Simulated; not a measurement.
# B6Bi2, a composed functional: a self-consistent calculation at fixed positions

Program: an electronic-structure code (development build), plane waves with its own PAW datasets. The cell is a known structure type with other elements put in, then strained and with its atoms displaced. It was generated, and needn't be a real material.

## Input

Lengths are in Å, energies in eV and positions fractional. Keys for the starting density, mixing and convergence are left out.

```yaml
crystal:
  lattice:
    - [2.654706, 4.512835, 0.049161]
    - [2.62362, -4.494848, -0.036473]
    - [1.749957, -0.037797, -4.615746]
  atoms:
    - { symbol: B, position: [0.218432, 0.214556, 0.791147] }
    - { symbol: B, position: [0.821016, 0.785502, 0.166242] }
    - { symbol: B, position: [0.946735, 0.574705, 0.729247] }
    - { symbol: B, position: [0.407979, 0.06311, 0.251263] }
    - { symbol: B, position: [0.038474, 0.420477, 0.229122] }
    - { symbol: B, position: [0.604802, 0.973343, 0.710748] }
    - { symbol: Bi, position: [0.188871, 0.834829, 0.987689] }
    - { symbol: Bi, position: [0.841691, 0.171436, 0.011432] }
kpoints:
  mp_grid: { grid: [4, 4, 4], shift: [0.0, 0.5, 0.5] }
magnetization:
  spin_polarized: false
scf:
  occupations: { method: methfessel_paxton, width: 0.1073 }
  lower_state_search: "off"
hamiltonian:
  pseudopotentials: { kind: paw }
  xc:
    exchange: { pbe: { weight: 1.0, kappa: 1.277, mu: 0.1986 } }
    correlation: { pbe: { weight: 1.0, beta: 0.047 } }
basis:
  ecutwfc: 420
```

## Result

- Free energy: -25672.0126 eV per cell, -3209.0016 eV per atom (its zero depends on the PAW datasets)
- Energy extrapolated to zero smearing: -25672.0118 eV per cell
- Valence electrons: 48
- k-points at the start of the run: 32
- Spin: not polarised

Electrons near each atom are the smooth valence density's integral over a sphere (radii in Å: B 1.15, Bi 1.40). The spheres may overlap, only waves up to 11 Å⁻¹ are summed, and the values aren't ionic charges.

| Atom | Electrons |
|---|---|
| B 1 | 3.06 |
| B 2 | 3.30 |
| B 3 | 2.72 |
| B 4 | 2.74 |
| B 5 | 3.26 |
| B 6 | 2.66 |
| Bi 7 | 14.46 |
| Bi 8 | 14.35 |

Long-wave Fourier components of the smooth valence density, as its integral over the cell times exp(-iG·r), in electrons:

| h k l | d, Å | Re | Im |
|---|---|---|---|
| 0 0 1 | 4.619 | 22.9 | 0.15 |
| 1 -1 0 | 4.503 | -13.1 | 0.13 |
| 1 0 0 | 4.355 | 11.6 | -0.79 |
| 0 1 0 | 4.307 | 11.4 | -0.71 |
| 0 1 1 | 3.808 | 8.73 | 0.12 |
| 1 0 1 | 3.790 | 11.1 | -1.24 |
| 1 -1 -1 | 3.256 | -8.50 | 0.51 |
| 1 -1 1 | 3.194 | -7.19 | 0.56 |
| 1 0 -1 | 2.778 | 6.16 | -0.33 |
| 0 1 -1 | 2.747 | 7.42 | -0.17 |
| 1 1 1 | 2.590 | 12.6 | -1.45 |
| 2 -1 0 | 2.580 | -13.0 | 2.08 |
| 1 -2 0 | 2.551 | -12.8 | 0.47 |
| 1 1 0 | 2.470 | 7.40 | -1.10 |

This state isn't known to be the ground state.
